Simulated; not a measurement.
# Ru4Sb4, a composed functional: a self-consistent calculation at fixed positions

Program: an electronic-structure code (development build), plane waves with its own PAW datasets. The cell is disordered. It was generated, and needn't be a real material.

## Input

Lengths are in Å, energies in eV and positions fractional. Keys for the starting density, mixing and convergence are left out.

```yaml
crystal:
  lattice:
    - [5.454554, -0.087069, -0.113143]
    - [-0.511679, 6.853039, 0.333737]
    - [1.192608, 0.551596, 4.408102]
  atoms:
    - { symbol: Ru, position: [0.282964, 0.593537, 0.559449] }
    - { symbol: Ru, position: [0.573247, 0.184755, 0.099358] }
    - { symbol: Ru, position: [0.036359, 0.238501, 0.244188] }
    - { symbol: Ru, position: [0.76323, 0.486136, 0.596616] }
    - { symbol: Sb, position: [0.298488, 0.194027, 0.676167] }
    - { symbol: Sb, position: [0.197484, 0.878522, 0.127114] }
    - { symbol: Sb, position: [0.617554, 0.914485, 0.583507] }
    - { symbol: Sb, position: [0.753171, 0.707199, 0.053347] }
kpoints:
  mp_grid: { grid: [4, 3, 4], shift: [0.0, 0.5, 0.0] }
magnetization:
  spin_polarized: false
scf:
  occupations: { method: gaussian, width: 0.0167 }
  lower_state_search: "off"
hamiltonian:
  pseudopotentials: { kind: paw }
  xc: { exchange: r2scan, correlation: pbe }
basis:
  ecutwfc: 500
```

## Result

- Free energy: -49548.0659 eV per cell, -6193.5082 eV per atom (its zero depends on the PAW datasets)
- Energy extrapolated to zero smearing: -49548.0655 eV per cell
- Valence electrons: 124
- k-points at the start of the run: 26
- Spin: not polarised

Electrons near each atom are the smooth valence density's integral over a sphere (radii in Å: Ru 1.40, Sb 1.40). The spheres may overlap, only waves up to 11 Å⁻¹ are summed, and the values aren't ionic charges.

| Atom | Electrons |
|---|---|
| Ru 1 | 14.95 |
| Ru 2 | 15.09 |
| Ru 3 | 14.98 |
| Ru 4 | 14.97 |
| Sb 5 | 13.36 |
| Sb 6 | 13.27 |
| Sb 7 | 13.27 |
| Sb 8 | 13.22 |

Long-wave Fourier components of the smooth valence density, as its integral over the cell times exp(-iG·r), in electrons:

| h k l | d, Å | Re | Im |
|---|---|---|---|
| 0 1 0 | 6.747 | 2.37 | -4.60 |
| 1 0 0 | 5.255 | -9.10 | 0.34 |
| 1 -1 0 | 4.438 | -0.78 | -6.44 |
| 0 0 1 | 4.400 | -7.58 | -4.20 |
| 0 1 1 | 4.019 | 10.9 | -10.6 |
| 1 1 0 | 3.905 | -14.7 | -9.26 |
| 1 0 1 | 3.897 | 3.76 | -8.27 |
| 1 1 1 | 3.461 | -2.59 | -9.20 |
| 0 1 -1 | 3.423 | 18.9 | 9.84 |
| 0 2 0 | 3.373 | -13.8 | -10.5 |
| 1 -1 1 | 3.295 | 5.50 | -15.2 |
| 1 -2 0 | 3.025 | 0.87 | 0.81 |
| 1 0 -1 | 3.017 | 3.84 | 17.9 |
| 1 -1 -1 | 2.978 | 1.57 | -22.1 |

This state isn't known to be the ground state.
